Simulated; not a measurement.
# Ca2H4Rh4, a composed functional: a self-consistent calculation at fixed positions

Program: an electronic-structure code (development build), plane waves with its own PAW datasets. The cell is a known structure type with other elements put in, then strained and with its atoms displaced. It was generated, and needn't be a real material.

## Input

Lengths are in Å, energies in eV and positions fractional. Keys for the starting density, mixing and convergence are left out.

```yaml
crystal:
  lattice:
    - [0.040706, 4.75063, 2.911225]
    - [-0.03867, -4.796315, 2.983608]
    - [5.437807, 0.068398, -2.945564]
  atoms:
    - { symbol: Ca, position: [0.005377, 0.995073, 0.993607] }
    - { symbol: Ca, position: [0.713413, 0.209128, 0.486223] }
    - { symbol: H, position: [0.331336, 0.657684, 0.019505] }
    - { symbol: H, position: [0.729079, 0.352813, 0.005376] }
    - { symbol: H, position: [0.407077, 0.549677, 0.495327] }
    - { symbol: H, position: [0.096464, 0.919348, 0.50158] }
    - { symbol: Rh, position: [0.381033, 0.381867, 0.747737] }
    - { symbol: Rh, position: [0.618297, 0.646606, 0.238167] }
    - { symbol: Rh, position: [0.421248, 0.917756, 0.743011] }
    - { symbol: Rh, position: [0.07773, 0.623085, 0.244497] }
kpoints:
  mp_grid: { grid: [4, 4, 4], shift: [0.5, 0.0, 0.0] }
magnetization:
  spin_polarized: false
scf:
  occupations: { method: fermi_dirac, width: 0.0407 }
  lower_state_search: "off"
hamiltonian:
  pseudopotentials: { kind: paw }
  xc: { exchange: { rpw86: 0.14, slater: 0.86 }, correlation: pbe }
basis:
  ecutwfc: 420
```

## Result

- Free energy: -28621.1418 eV per cell, -2862.1142 eV per atom (its zero depends on the PAW datasets)
- Energy extrapolated to zero smearing: -28621.1094 eV per cell
- Valence electrons: 92
- k-points at the start of the run: 32
- Spin: not polarised

Electrons near each atom are the smooth valence density's integral over a sphere (radii in Å: Ca 1.40, H 0.66, Rh 1.40). The spheres may overlap, only waves up to 11 Å⁻¹ are summed, and the values aren't ionic charges.

| Atom | Electrons |
|---|---|
| Ca 1 | 8.40 |
| Ca 2 | 8.46 |
| H 3 | 0.53 |
| H 4 | 0.58 |
| H 5 | 0.50 |
| H 6 | 0.54 |
| Rh 7 | 16.04 |
| Rh 8 | 16.10 |
| Rh 9 | 16.03 |
| Rh 10 | 16.17 |

Long-wave Fourier components of the smooth valence density, as its integral over the cell times exp(-iG·r), in electrons:

| h k l | d, Å | Re | Im |
|---|---|---|---|
| 0 0 1 | 5.438 | 0.76 | -0.48 |
| 1 -1 0 | 4.772 | 0.22 | -1.28 |
| 0 1 -1 | 4.595 | -19.3 | -12.5 |
| 0 1 0 | 4.566 | -8.06 | 11.8 |
| 1 0 0 | 4.545 | -15.0 | -6.84 |
| 1 0 -1 | 4.513 | -10.3 | 18.2 |
| 1 -1 1 | 3.617 | 10.7 | 0.23 |
| 1 -1 -1 | 3.558 | 13.5 | -0.95 |
| 0 1 -2 | 2.956 | 15.5 | -20.0 |
| 1 1 -1 | 2.947 | 2.42 | -2.29 |
| 1 0 1 | 2.945 | 21.4 | -22.2 |
| 0 1 1 | 2.934 | 19.5 | 21.1 |
| 1 0 -2 | 2.918 | 19.9 | 12.5 |
| 1 -2 1 | 2.737 | -3.99 | -11.2 |

This state isn't known to be the ground state.
